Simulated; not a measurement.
# LaGe2Rh2, PBE: a self-consistent calculation at fixed positions

Program: an electronic-structure code (development build), plane waves with its own PAW datasets. The cell is a known structure type with other elements put in, then strained and with its atoms displaced. It was generated, and needn't be a real material.

## Input

Lengths are in Å, energies in eV and positions fractional. Keys for the starting density, mixing and convergence are left out.

```yaml
crystal:
  lattice:
    - [0.037253, 4.180543, 0.009234]
    - [4.165699, 0.037253, 0.041259]
    - [2.053002, 2.098049, -4.854843]
  atoms:
    - { symbol: La, position: [0.023723, 0.985476, 0.012325] }
    - { symbol: Ge, position: [0.362818, 0.348389, 0.268659] }
    - { symbol: Ge, position: [0.570261, 0.628123, 0.769577] }
    - { symbol: Rh, position: [0.73554, 0.216275, 0.525206] }
    - { symbol: Rh, position: [0.300549, 0.719387, 0.492013] }
kpoints:
  mp_grid: { grid: [5, 5, 4], shift: [0.0, 0.0, 0.0] }
magnetization:
  spin_polarized: false
scf:
  occupations: { method: fermi_dirac }
  lower_state_search: "off"
hamiltonian:
  pseudopotentials: { kind: paw }
  xc: pbe
basis:
  ecutwfc: 420
```

## Result

- Free energy: -27648.7558 eV per cell, -5529.7512 eV per atom (its zero depends on the PAW datasets)
- Energy extrapolated to zero smearing: -27648.7035 eV per cell
- Valence electrons: 73
- k-points at the start of the run: 51
- Spin: not polarised

Electrons near each atom are the smooth valence density's integral over a sphere (radii in Å: La 1.40, Ge 1.40, Rh 1.40). The spheres may overlap, only waves up to 11 Å⁻¹ are summed, and the values aren't ionic charges.

| Atom | Electrons |
|---|---|
| La 1 | 8.34 |
| Ge 2 | 13.65 |
| Ge 3 | 13.73 |
| Rh 4 | 16.63 |
| Rh 5 | 16.70 |

Long-wave Fourier components of the smooth valence density, as its integral over the cell times exp(-iG·r), in electrons:

| h k l | d, Å | Re | Im |
|---|---|---|---|
| 0 0 1 | 4.879 | -20.8 | 0.95 |
| 0 1 0 | 3.858 | -7.95 | -0.45 |
| 1 0 0 | 3.848 | -16.5 | -3.92 |
| 1 0 1 | 3.837 | -5.17 | -2.93 |
| 0 1 1 | 3.803 | -8.76 | 1.21 |
| 1 1 1 | 2.977 | 1.68 | 1.89 |
| 1 -1 0 | 2.924 | 2.50 | 8.09 |
| 0 1 -1 | 2.588 | 14.2 | 2.56 |
| 1 0 -1 | 2.572 | 18.6 | 2.89 |
| 1 0 2 | 2.562 | 16.7 | -1.32 |
| 1 1 0 | 2.561 | 21.5 | 1.64 |
| 0 1 2 | 2.539 | 10.1 | -2.35 |
| 1 1 2 | 2.522 | 20.3 | -0.96 |
| 1 -1 1 | 2.521 | 15.6 | -7.50 |

This state isn't known to be the ground state.
